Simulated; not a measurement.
# Te, PBE: a self-consistent calculation at fixed positions

Program: an electronic-structure code (development build), plane waves with its own PAW datasets. The system is an isolated atom, molecule or cluster in a periodic box.

## Input

Lengths are in Å, energies in eV and positions fractional. Keys for the starting density, mixing and convergence are left out.

```yaml
crystal:
  lattice:
    - [7.999854, 0.0, 0.0]
    - [0.0, 7.999854, 0.0]
    - [0.0, 0.0, 7.999854]
  atoms:
    - { symbol: Te, position: [0.5, 0.5, 0.5], spin: 2.0 }
kpoints:
  mp_grid: { grid: [1, 1, 1], shift: [0.0, 0.0, 0.0] }
magnetization:
  spin_polarized: true
scf:
  occupations: { method: fermi_dirac, width: 0.0885 }
hamiltonian:
  pseudopotentials: { kind: paw }
  xc: pbe
basis:
  ecutwfc: 420
```

## Result

- Free energy: -6977.6023 eV per cell, -6977.6023 eV per atom (its zero depends on the PAW datasets)
- Energy extrapolated to zero smearing: -6977.5178 eV per cell
- Valence electrons: 16
- k-points at the start of the run: 1
- Spin: collinear
- Total spin moment of the cell: about 2.0 μB

Electrons near each atom are the smooth valence density's integral over a sphere (radii in Å: Te 1.40). The spheres may overlap, only waves up to 11 Å⁻¹ are summed, and the values aren't ionic charges. The spin moments are the program's own, from other spheres that don't overlap.

| Atom | Electrons | Spin moment, μB |
|---|---|---|
| Te 1 | 13.83 | 2.00 |

Long-wave Fourier components of the smooth valence density, as its integral over the cell times exp(-iG·r), in electrons:

| h k l | d, Å | Re | Im |
|---|---|---|---|
| 0 0 1 | 8.000 | -14.6 | 0.00 |
| 0 1 0 | 8.000 | -14.6 | 0.00 |
| 1 0 0 | 8.000 | -14.6 | 0.00 |
| 0 1 1 | 5.657 | 13.4 | 0.00 |
| 0 1 -1 | 5.657 | 13.4 | 0.00 |
| 1 0 1 | 5.657 | 13.4 | 0.00 |
| 1 0 -1 | 5.657 | 13.4 | 0.00 |
| 1 1 0 | 5.657 | 13.4 | 0.00 |
| 1 -1 0 | 5.657 | 13.4 | 0.00 |
| 1 1 1 | 4.619 | -12.4 | 0.00 |
| 1 1 -1 | 4.619 | -12.4 | 0.00 |
| 1 -1 1 | 4.619 | -12.4 | 0.00 |
| 1 -1 -1 | 4.619 | -12.4 | 0.00 |
| 0 0 2 | 4.000 | 11.5 | 0.00 |

This state isn't known to be the ground state.
